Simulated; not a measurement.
# F6Br2As2CaZn2, a composed functional: a self-consistent calculation at fixed positions

Program: an electronic-structure code (development build), plane waves with its own PAW datasets. The cell is a stack of two films. It was generated, and needn't be a real material.

## Input

Lengths are in Å, energies in eV and positions fractional. Keys for the starting density, mixing and convergence are left out.

```yaml
crystal:
  lattice:
    - [4.462395, 0.009382, -0.044674]
    - [0.014739, 7.066651, -0.017945]
    - [-0.087642, -0.02241, 8.705751]
  atoms:
    - { symbol: F, position: [0.619378, 0.925208, 0.047304] }
    - { symbol: F, position: [0.668088, 0.418156, 0.459585] }
    - { symbol: F, position: [0.047032, 0.674574, 0.300256] }
    - { symbol: F, position: [0.232238, 0.192205, 0.216095] }
    - { symbol: F, position: [0.479535, 0.610413, 0.121239] }
    - { symbol: F, position: [0.773838, 0.126805, 0.401319] }
    - { symbol: Br, position: [0.328449, 0.84342, 0.188441] }
    - { symbol: Br, position: [0.893377, 0.344014, 0.314586] }
    - { symbol: As, position: [0.500662, 0.777643, 0.904924] }
    - { symbol: As, position: [0.499074, 0.257273, 0.645303] }
    - { symbol: Ca, position: [0.978646, 0.506, 0.783058] }
    - { symbol: Zn, position: [0.504408, 0.141779, 0.894261] }
    - { symbol: Zn, position: [0.498781, 0.88436, 0.641998] }
kpoints:
  mp_grid: { grid: [4, 3, 2], shift: [0.5, 0.0, 0.0] }
magnetization:
  spin_polarized: false
scf:
  occupations: { method: fermi_dirac }
  lower_state_search: "off"
hamiltonian:
  pseudopotentials: { kind: paw }
  xc: { exchange: r2scan, correlation: pbesol }
basis:
  ecutwfc: 500
```

## Result

- Free energy: -28675.8184 eV per cell, -2205.8322 eV per atom (its zero depends on the PAW datasets)
- Energy extrapolated to zero smearing: -28675.7175 eV per cell
- Valence electrons: 120
- k-points at the start of the run: 12
- Spin: not polarised

Electrons near each atom are the smooth valence density's integral over a sphere (radii in Å: F 0.96, Br 1.40, As 1.40, Ca 1.40, Zn 1.40). The spheres may overlap, only waves up to 11 Å⁻¹ are summed, and the values aren't ionic charges.

| Atom | Electrons |
|---|---|
| F 1 | 6.93 |
| F 2 | 6.84 |
| F 3 | 6.65 |
| F 4 | 6.67 |
| F 5 | 6.73 |
| F 6 | 6.73 |
| Br 7 | 6.48 |
| Br 8 | 6.92 |
| As 9 | 14.88 |
| As 10 | 14.04 |
| Ca 11 | 8.30 |
| Zn 12 | 11.21 |
| Zn 13 | 11.01 |

Long-wave Fourier components of the smooth valence density, as its integral over the cell times exp(-iG·r), in electrons:

| h k l | d, Å | Re | Im |
|---|---|---|---|
| 0 0 1 | 8.704 | 5.13 | 6.97 |
| 0 1 0 | 7.066 | 7.36 | -2.19 |
| 0 1 -1 | 5.500 | 5.72 | 16.4 |
| 0 1 1 | 5.473 | 10.4 | 25.2 |
| 1 0 0 | 4.462 | -42.1 | 6.67 |
| 0 0 2 | 4.352 | -9.50 | 2.88 |
| 1 0 -1 | 4.003 | -8.42 | 15.4 |
| 1 0 1 | 3.938 | -16.7 | -33.3 |
| 1 1 0 | 3.780 | -15.6 | -4.20 |
| 1 -1 0 | 3.766 | -27.5 | 1.30 |
| 0 1 -2 | 3.714 | 6.98 | 6.73 |
| 0 1 2 | 3.697 | 8.52 | -0.68 |
| 0 2 0 | 3.533 | -19.2 | 0.09 |
| 1 1 -1 | 3.492 | -8.53 | 7.67 |

This state isn't known to be the ground state.
